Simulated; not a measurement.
# CdSe, a composed functional: a self-consistent calculation at fixed positions

Program: an electronic-structure code (development build), plane waves with its own PAW datasets. The cell is a known structure type with other elements put in, at an estimated volume. It was generated, and needn't be a real material.

## Input

Lengths are in Å, energies in eV and positions fractional. Keys for the starting density, mixing and convergence are left out.

```yaml
crystal:
  lattice:
    - [0.0, 3.004228, 3.004228]
    - [3.004228, 0.0, 3.004228]
    - [3.004228, 3.004228, 0.0]
  atoms:
    - { symbol: Cd, position: [0.0, 0.0, 0.0] }
    - { symbol: Se, position: [0.25, 0.25, 0.25] }
kpoints:
  mp_grid: { grid: [3, 3, 3], shift: [0, 0, 0] }
magnetization:
  spin_polarized: false
scf:
  occupations: { method: fermi_dirac }
hamiltonian:
  pseudopotentials: { kind: paw }
  xc: { preset: r2scan0, exx: 0.135 }
basis:
  ecutwfc: 500
```

## Result

The hybrid ran on the mesh above. Its free energy and density were then corrected to a 5×5×5 mesh, by adding the change that an r2SCAN run showed between the two meshes.

- Free energy: -13747.3258 eV per cell, -6873.6629 eV per atom (its zero depends on the PAW datasets)
- Valence electrons: 36
- k-points at the start of the run: 4
- Spin: not polarised

Electrons near each atom are the smooth valence density's integral over a sphere (radii in Å: Cd 1.40, Se 1.40). The spheres may overlap, only waves up to 11 Å⁻¹ are summed, and the values aren't ionic charges.

| Atom | Electrons |
|---|---|
| Cd 1 | 18.79 |
| Se 2 | 15.19 |

Long-wave Fourier components of the smooth valence density, as its integral over the cell times exp(-iG·r), in electrons:

| h k l | d, Å | Re | Im |
|---|---|---|---|
| 0 0 1 | 3.469 | 14.6 | -11.9 |
| 0 1 0 | 3.469 | 14.6 | -11.9 |
| 1 0 0 | 3.469 | 14.6 | -11.9 |
| 1 1 1 | 3.469 | 14.6 | 11.9 |
| 0 1 1 | 3.004 | 2.55 | 0.00 |
| 1 0 1 | 3.004 | 2.55 | 0.00 |
| 1 1 0 | 3.004 | 2.55 | 0.00 |
| 0 1 -1 | 2.124 | 18.2 | 0.00 |
| 1 0 -1 | 2.124 | 18.2 | 0.00 |
| 1 1 2 | 2.124 | 18.2 | 0.00 |
| 1 2 1 | 2.124 | 18.2 | 0.00 |
| 1 -1 0 | 2.124 | 18.2 | 0.00 |
| 2 1 1 | 2.124 | 18.2 | 0.00 |
| 0 1 2 | 1.812 | 8.12 | 6.96 |

This state isn't known to be the ground state.
